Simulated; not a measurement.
# PrB2Os2, RPBE: a self-consistent calculation at fixed positions

Program: an electronic-structure code (development build), plane waves with its own PAW datasets. The cell is a known structure type with other elements put in, then strained and with its atoms displaced. It was generated, and needn't be a real material.

## Input

Lengths are in Å, energies in eV and positions fractional. Keys for the starting density, mixing and convergence are left out.

```yaml
crystal:
  lattice:
    - [0.00691, 4.013589, -0.048898]
    - [3.637274, 0.00691, 0.058537]
    - [1.752562, 2.06833, -4.734948]
  atoms:
    - { symbol: Pr, position: [0.009765, 0.971579, 0.015895] }
    - { symbol: B, position: [0.337613, 0.39246, 0.286949] }
    - { symbol: B, position: [0.599438, 0.605163, 0.746182] }
    - { symbol: Os, position: [0.767767, 0.24094, 0.488427] }
    - { symbol: Os, position: [0.239377, 0.770673, 0.508109] }
kpoints:
  mp_grid: { grid: [5, 5, 4], shift: [0.5, 0.0, 0.5] }
magnetization:
  spin_polarized: false
scf:
  occupations: { method: cold, width: 0.0923 }
  lower_state_search: "off"
hamiltonian:
  pseudopotentials: { kind: paw }
  xc: rpbe
basis:
  ecutwfc: 420
```

## Result

- Free energy: -30054.3624 eV per cell, -6010.8725 eV per atom (its zero depends on the PAW datasets)
- Energy extrapolated to zero smearing: -30054.3572 eV per cell
- Valence electrons: 51
- k-points at the start of the run: 50
- Spin: not polarised

Electrons near each atom are the smooth valence density's integral over a sphere (radii in Å: Pr 1.40, B 1.15, Os 1.40). The spheres may overlap, only waves up to 11 Å⁻¹ are summed, and the values aren't ionic charges.

| Atom | Electrons |
|---|---|
| Pr 1 | 10.60 |
| B 2 | 3.20 |
| B 3 | 2.92 |
| Os 4 | 15.36 |
| Os 5 | 15.37 |

Long-wave Fourier components of the smooth valence density, as its integral over the cell times exp(-iG·r), in electrons:

| h k l | d, Å | Re | Im |
|---|---|---|---|
| 0 0 1 | 4.737 | -16.8 | -1.14 |
| 1 0 1 | 3.728 | 4.30 | -1.41 |
| 1 0 0 | 3.663 | 6.72 | -0.99 |
| 0 1 0 | 3.430 | 5.86 | 1.12 |
| 0 1 1 | 3.360 | 1.71 | 0.77 |
| 1 1 1 | 2.700 | -9.16 | 1.11 |
| 1 -1 0 | 2.689 | -9.06 | -0.88 |
| 1 0 2 | 2.512 | 5.14 | -1.08 |
| 1 0 -1 | 2.453 | 3.19 | 0.69 |
| 0 1 -1 | 2.421 | 4.48 | 1.20 |
| 1 -1 1 | 2.379 | 17.0 | -0.91 |
| 0 0 2 | 2.369 | 15.2 | -0.03 |
| 1 1 0 | 2.352 | 17.0 | -0.34 |
| 0 1 2 | 2.349 | 7.92 | -0.43 |

This state isn't known to be the ground state.
